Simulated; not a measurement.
# LiRhF6, a composed functional: a self-consistent calculation at fixed positions

Program: an electronic-structure code (development build), plane waves with its own PAW datasets. The cell is a slab in vacuum. It was generated, and needn't be a real material.

## Input

Lengths are in Å, energies in eV and positions fractional. Keys for the starting density, mixing and convergence are left out.

```yaml
crystal:
  lattice:
    - [4.958183, 0.0, 0.0]
    - [-2.545191, 4.873436, 0.0]
    - [0.0, 0.0, 12.77032]
  atoms:
    - { symbol: Li, position: [0.596357, 0.458471, 0.068881] }
    - { symbol: Rh, position: [0.306129, 0.842505, 0.214451] }
    - { symbol: F, position: [0.255852, 0.497321, 0.301887] }
    - { symbol: F, position: [0.350248, 0.666431, 0.110787] }
    - { symbol: F, position: [0.870284, 0.600651, 0.197495] }
    - { symbol: F, position: [0.278262, 0.108143, 0.141223] }
    - { symbol: F, position: [0.788673, 0.240807, 0.017149] }
    - { symbol: F, position: [0.690968, 0.002333, 0.261125] }
kpoints:
  mp_grid: { grid: [4, 4, 1], shift: [0.5, 0.0, 0.0] }
magnetization:
  spin_polarized: false
scf:
  occupations: { method: gaussian, width: 0.0594 }
  lower_state_search: "off"
hamiltonian:
  pseudopotentials: { kind: paw }
  xc:
    exchange: { pbe: { weight: 1.0, kappa: 0.792, mu: 0.113 } }
    correlation: { pbe: { weight: 1.0, beta: 0.078 } }
basis:
  ecutwfc: 420
```

## Result

- Free energy: -11296.5161 eV per cell, -1412.0645 eV per atom (its zero depends on the PAW datasets)
- Energy extrapolated to zero smearing: -11296.4927 eV per cell
- Valence electrons: 62
- k-points at the start of the run: 8
- Spin: not polarised

Electrons near each atom are the smooth valence density's integral over a sphere (radii in Å: Li 1.40, Rh 1.40, F 0.96). The spheres may overlap, only waves up to 11 Å⁻¹ are summed, and the values aren't ionic charges.

| Atom | Electrons |
|---|---|
| Li 1 | 2.93 |
| Rh 2 | 17.39 |
| F 3 | 6.54 |
| F 4 | 6.77 |
| F 5 | 6.63 |
| F 6 | 6.70 |
| F 7 | 6.52 |
| F 8 | 6.66 |

Long-wave Fourier components of the smooth valence density, as the integral over the cell of the density times exp(-iG·r), in electrons:

| h k l | d, Å | Re | Im |
|---|---|---|---|
| 0 0 1 | 12.770 | 22.3 | -47.6 |
| 0 0 2 | 6.385 | -22.5 | -21.8 |
| 0 1 0 | 4.873 | 2.13 | 9.29 |
| 0 1 1 | 4.553 | 14.4 | -4.85 |
| 0 1 -1 | 4.553 | -12.8 | 1.73 |
| 1 -1 0 | 4.443 | -19.9 | 3.51 |
| 1 0 0 | 4.395 | -7.59 | -11.8 |
| 0 0 3 | 4.257 | -8.86 | 10.7 |
| 1 -1 1 | 4.197 | -5.86 | 10.4 |
| 1 -1 -1 | 4.197 | -9.81 | -17.9 |
| 1 0 1 | 4.156 | -16.9 | 6.30 |
| 1 0 -1 | 4.156 | 11.3 | -6.52 |
| 0 1 2 | 3.874 | 0.80 | -19.6 |
| 0 1 -2 | 3.874 | -12.0 | -13.5 |

This state isn't known to be the ground state.
